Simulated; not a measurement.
# Ni2F4, r2SCAN with spin-orbit coupling: a self-consistent calculation at fixed positions

Program: an electronic-structure code (development build), plane waves with its own PAW datasets. The cell is strained, with displaced atoms. It was generated, and needn't be a real material.

## Input

Lengths are in Å, energies in eV and positions fractional. Keys for the starting density, mixing and convergence are left out.

```yaml
crystal:
  lattice:
    - [4.494904, 0.036486, 0.124884]
    - [0.036486, 4.553574, -0.11713]
    - [0.082825, -0.077682, 2.99164]
  atoms:
    - { symbol: Ni, position: [0.000346, 0.98246, 0.006369], spin: 2, spin_axis: [0.02767, -0.02595, 0.99928] }
    - { symbol: Ni, position: [0.476669, 0.522239, 0.508952], spin: -2, spin_axis: [0.02767, -0.02595, 0.99928] }
    - { symbol: F, position: [0.317624, 0.311233, 0.001628] }
    - { symbol: F, position: [0.208035, 0.77258, 0.506206] }
    - { symbol: F, position: [0.713647, 0.694997, 0.010198] }
    - { symbol: F, position: [0.818011, 0.191557, 0.526169] }
kpoints:
  mp_grid: { grid: [4, 4, 6], shift: [0.0, 0.0, 0.0] }
magnetization:
  noncollinear: true
  spin_orbit: true
scf:
  occupations: { method: fermi_dirac, width: 0.0277 }
hamiltonian:
  pseudopotentials: { kind: paw_fr }
  xc: r2scan
basis:
  ecutwfc: 500
```

## Result

- Free energy: -14927.1014 eV per cell, -2487.8502 eV per atom (its zero depends on the PAW datasets)
- Energy extrapolated to zero smearing: -14927.1014 eV per cell
- Valence electrons: 64
- k-points at the start of the run: 96
- Spin: spinor wavefunctions
- Total spin moment of the cell: about (0.0, 0.0, 0.0) μB

Electrons near each atom are the smooth valence density's integral over a sphere (radii in Å: Ni 1.38, F 0.96). The spheres may overlap, only waves up to 11 Å⁻¹ are summed, and the values aren't ionic charges. The spin moments are the program's own, under a smooth weight round each atom that overlaps its neighbours', so an atom can show some of a neighbour's spin and they needn't add up to the total.

| Atom | Electrons | Spin moment (x, y, z), μB |
|---|---|---|
| Ni 1 | 17.97 | 0.05, -0.04, 1.68 |
| Ni 2 | 18.63 | -0.05, 0.04, -1.66 |
| F 3 | 6.80 | -0.01, 0.00, -0.16 |
| F 4 | 6.93 | 0.00, 0.00, -0.07 |
| F 5 | 6.81 | 0.00, 0.00, -0.04 |
| F 6 | 6.78 | 0.01, 0.00, 0.16 |

Long-wave Fourier components of the smooth valence density, as its integral over the cell times exp(-iG·r), in electrons:

| h k l | d, Å | Re | Im |
|---|---|---|---|
| 0 1 0 | 4.548 | -1.31 | 4.26 |
| 1 0 0 | 4.489 | 0.39 | -2.20 |
| 1 1 0 | 3.225 | 30.1 | 2.98 |
| 1 -1 0 | 3.166 | 28.9 | 3.28 |
| 0 0 1 | 2.985 | 0.07 | 0.93 |
| 0 1 -1 | 2.558 | 17.8 | 0.09 |
| 1 0 1 | 2.553 | 18.0 | 1.73 |
| 0 1 1 | 2.438 | 18.9 | -1.35 |
| 1 0 -1 | 2.424 | 17.8 | 3.05 |
| 0 2 0 | 2.274 | 7.94 | -2.16 |
| 1 -1 1 | 2.259 | 15.9 | -7.53 |
| 2 0 0 | 2.245 | 8.65 | 5.79 |
| 1 1 1 | 2.194 | -15.5 | 3.03 |
| 1 1 -1 | 2.187 | -15.4 | 0.33 |

This state isn't known to be the ground state.
